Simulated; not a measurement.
# Au4Be4, r2SCAN: a self-consistent calculation at fixed positions

Program: an electronic-structure code (development build), plane waves with its own PAW datasets. The cell matches entry 1510595 of the Crystallography Open Database, at 1.024 times its volume per atom.

## Input

Lengths are in Å, energies in eV and positions fractional. Keys for the starting density, mixing and convergence are left out.

```yaml
crystal:
  lattice:
    - [4.704497, 0.0, 0.0]
    - [0.0, 4.704497, 0.0]
    - [0.0, 0.0, 4.704497]
  atoms:
    - { symbol: Au, position: [0.15, 0.15, 0.15] }
    - { symbol: Au, position: [0.35, 0.85, 0.65] }
    - { symbol: Au, position: [0.65, 0.35, 0.85] }
    - { symbol: Au, position: [0.85, 0.65, 0.35] }
    - { symbol: Be, position: [0.844, 0.844, 0.844] }
    - { symbol: Be, position: [0.656, 0.156, 0.344] }
    - { symbol: Be, position: [0.344, 0.656, 0.156] }
    - { symbol: Be, position: [0.156, 0.344, 0.656] }
kpoints:
  mp_grid: { grid: [4, 4, 4], shift: [0.5, 0.5, 0.5] }
magnetization:
  spin_polarized: false
scf:
  occupations: { method: fermi_dirac }
  lower_state_search: "off"
hamiltonian:
  pseudopotentials: { kind: paw }
  xc: r2scan
basis:
  ecutwfc: 500
```

## Result

- Free energy: -53028.4120 eV per cell, -6628.5515 eV per atom (its zero depends on the PAW datasets)
- Energy extrapolated to zero smearing: -53028.3794 eV per cell
- Valence electrons: 84
- k-points at the start of the run: 4
- Spin: not polarised

Electrons near each atom are the smooth valence density's integral over a sphere (radii in Å: Au 1.40, Be 1.31). The spheres may overlap, only waves up to 11 Å⁻¹ are summed, and the values aren't ionic charges.

| Atom | Electrons |
|---|---|
| Au 1 | 18.08 |
| Au 2 | 18.08 |
| Au 3 | 18.08 |
| Au 4 | 18.08 |
| Be 5 | 1.94 |
| Be 6 | 1.94 |
| Be 7 | 1.94 |
| Be 8 | 1.94 |

Long-wave Fourier components of the smooth valence density, as its integral over the cell times exp(-iG·r), in electrons:

| h k l | d, Å | Re | Im |
|---|---|---|---|
| 0 1 1 | 3.327 | 0.00 | -22.9 |
| 0 1 -1 | 3.327 | 0.00 | -22.9 |
| 1 0 1 | 3.327 | 0.00 | -22.9 |
| 1 0 -1 | 3.327 | 0.00 | 22.9 |
| 1 1 0 | 3.327 | 0.00 | -22.9 |
| 1 -1 0 | 3.327 | 0.00 | -22.9 |
| 1 1 1 | 2.716 | 8.87 | 21.7 |
| 1 1 -1 | 2.716 | 8.87 | -21.7 |
| 1 -1 1 | 2.716 | 8.87 | -21.7 |
| 1 -1 -1 | 2.716 | 8.87 | 21.7 |
| 0 0 2 | 2.352 | -11.4 | 0.00 |
| 0 2 0 | 2.352 | -11.4 | 0.00 |
| 2 0 0 | 2.352 | -11.4 | 0.00 |
| 0 1 2 | 2.104 | 0.00 | -16.9 |

This state isn't known to be the ground state.
